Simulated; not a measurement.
# Rb2B2H8, r2SCAN: a self-consistent calculation at fixed positions

Program: an electronic-structure code (development build), plane waves with its own PAW datasets. The cell is strained, with displaced atoms. It was generated, and needn't be a real material.

## Input

Lengths are in Å, energies in eV and positions fractional. Keys for the starting density, mixing and convergence are left out.

```yaml
crystal:
  lattice:
    - [-0.21783, 4.86237, 0.133069]
    - [5.114609, -0.21783, -0.064663]
    - [2.498873, 2.218381, -3.803881]
  atoms:
    - { symbol: Rb, position: [0.232655, 0.221733, 0.551212] }
    - { symbol: Rb, position: [0.756332, 0.738286, 0.493999] }
    - { symbol: B, position: [0.482032, 0.983171, 0.006322] }
    - { symbol: B, position: [0.983313, 0.48812, 0.014442] }
    - { symbol: H, position: [0.471231, 0.203935, 0.839034] }
    - { symbol: H, position: [0.773173, 0.27443, 0.177915] }
    - { symbol: H, position: [0.693467, 0.944884, 0.869509] }
    - { symbol: H, position: [0.068396, 0.567703, 0.131776] }
    - { symbol: H, position: [0.546532, 0.043426, 0.151053] }
    - { symbol: H, position: [0.192801, 0.464564, 0.853015] }
    - { symbol: H, position: [0.266722, 0.808782, 0.157483] }
    - { symbol: H, position: [0.947119, 0.716737, 0.839215] }
kpoints:
  mp_grid: { grid: [4, 4, 5], shift: [0.0, 0.0, 0.0] }
magnetization:
  spin_polarized: false
scf:
  occupations: { method: tetrahedron }
  lower_state_search: "off"
hamiltonian:
  pseudopotentials: { kind: paw }
  xc: r2scan
basis:
  ecutwfc: 500
```

## Result

- Free energy: -6995.9971 eV per cell, -582.9998 eV per atom (its zero depends on the PAW datasets)
- Valence electrons: 32
- k-points at the start of the run: 42
- Spin: not polarised

Electrons near each atom are the smooth valence density's integral over a sphere (radii in Å: Rb 1.40, B 1.15, H 0.66). The spheres may overlap, only waves up to 11 Å⁻¹ are summed, and the values aren't ionic charges.

| Atom | Electrons |
|---|---|
| Rb 1 | 7.61 |
| Rb 2 | 7.60 |
| B 3 | 4.50 |
| B 4 | 4.28 |
| H 5 | 0.96 |
| H 6 | 0.91 |
| H 7 | 0.91 |
| H 8 | 0.96 |
| H 9 | 0.95 |
| H 10 | 0.91 |
| H 11 | 0.99 |
| H 12 | 0.87 |

Long-wave Fourier components of the smooth valence density, as its integral over the cell times exp(-iG·r), in electrons:

| h k l | d, Å | Re | Im |
|---|---|---|---|
| 0 1 1 | 4.290 | 1.57 | 0.16 |
| 0 1 0 | 4.203 | 0.86 | 0.34 |
| 1 0 0 | 4.196 | 0.80 | 0.02 |
| 1 0 1 | 4.000 | 1.10 | -0.27 |
| 0 0 1 | 3.833 | -2.66 | 1.18 |
| 1 -1 0 | 3.673 | 3.05 | -1.23 |
| 1 1 1 | 3.370 | 3.02 | -0.12 |
| 1 -1 -1 | 2.730 | -11.4 | -2.73 |
| 1 -1 1 | 2.581 | -10.3 | 3.77 |
| 1 1 0 | 2.559 | -10.0 | 1.03 |
| 0 2 1 | 2.549 | 9.05 | 0.91 |
| 1 1 2 | 2.503 | -9.91 | -1.36 |
| 2 0 1 | 2.422 | 7.85 | -0.17 |
| 1 0 -1 | 2.311 | -1.31 | -0.28 |

This state isn't known to be the ground state.
